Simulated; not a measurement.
# RbF6PdCs2, PBE: a self-consistent calculation at fixed positions

Program: an electronic-structure code (development build), plane waves with its own PAW datasets. The cell is a known structure type with other elements put in, at an estimated volume. It was generated, and needn't be a real material.

## Input

Lengths are in Å, energies in eV and positions fractional. Keys for the starting density, mixing and convergence are left out.

```yaml
crystal:
  lattice:
    - [0.0, 4.75563, 4.75563]
    - [4.75563, 0.0, 4.75563]
    - [4.75563, 4.75563, 0.0]
  atoms:
    - { symbol: Rb, position: [0.5, 0.5, 0.5] }
    - { symbol: F, position: [0.77, 0.23, 0.23] }
    - { symbol: F, position: [0.23, 0.77, 0.23] }
    - { symbol: F, position: [0.23, 0.77, 0.77] }
    - { symbol: F, position: [0.77, 0.23, 0.77] }
    - { symbol: F, position: [0.23, 0.23, 0.77] }
    - { symbol: F, position: [0.77, 0.77, 0.23] }
    - { symbol: Pd, position: [0.0, 0.0, 0.0] }
    - { symbol: Cs, position: [0.25, 0.25, 0.25] }
    - { symbol: Cs, position: [0.75, 0.75, 0.75] }
kpoints:
  mp_grid: { grid: [4, 4, 4], shift: [0.0, 0.0, 0.0] }
magnetization:
  spin_polarized: false
scf:
  occupations: { method: fermi_dirac }
  lower_state_search: "off"
hamiltonian:
  pseudopotentials: { kind: paw }
  xc: pbe
basis:
  ecutwfc: 420
```

## Result

- Free energy: -26436.9257 eV per cell, -2643.6926 eV per atom (its zero depends on the PAW datasets)
- Energy extrapolated to zero smearing: -26436.8208 eV per cell
- Valence electrons: 87
- k-points at the start of the run: 8
- Spin: not polarised

Electrons near each atom are the smooth valence density's integral over a sphere (radii in Å: Rb 1.40, F 0.96, Pd 1.40, Cs 1.40). The spheres may overlap, only waves up to 11 Å⁻¹ are summed, and the values aren't ionic charges.

| Atom | Electrons |
|---|---|
| Rb 1 | 7.54 |
| F 2 | 6.62 |
| F 3 | 6.62 |
| F 4 | 6.62 |
| F 5 | 6.62 |
| F 6 | 6.62 |
| F 7 | 6.62 |
| Pd 8 | 16.82 |
| Cs 9 | 6.68 |
| Cs 10 | 6.68 |

Long-wave Fourier components of the smooth valence density, as its integral over the cell times exp(-iG·r), in electrons:

| h k l | d, Å | Re | Im |
|---|---|---|---|
| 0 0 1 | 5.491 | 13.5 | 0.00 |
| 0 1 0 | 5.491 | 13.5 | 0.00 |
| 1 0 0 | 5.491 | 13.5 | 0.00 |
| 1 1 1 | 5.491 | 13.5 | 0.00 |
| 0 1 1 | 4.756 | 23.2 | 0.00 |
| 1 0 1 | 4.756 | 23.2 | 0.00 |
| 1 1 0 | 4.756 | 23.2 | 0.00 |
| 0 1 -1 | 3.363 | 13.6 | 0.00 |
| 1 0 -1 | 3.363 | 13.6 | 0.00 |
| 1 1 2 | 3.363 | 13.6 | 0.00 |
| 1 -1 0 | 3.363 | 13.6 | 0.00 |
| 1 2 1 | 3.363 | 13.6 | 0.00 |
| 2 1 1 | 3.363 | 13.6 | 0.00 |
| 0 1 2 | 2.868 | 5.80 | 0.00 |

This state isn't known to be the ground state.
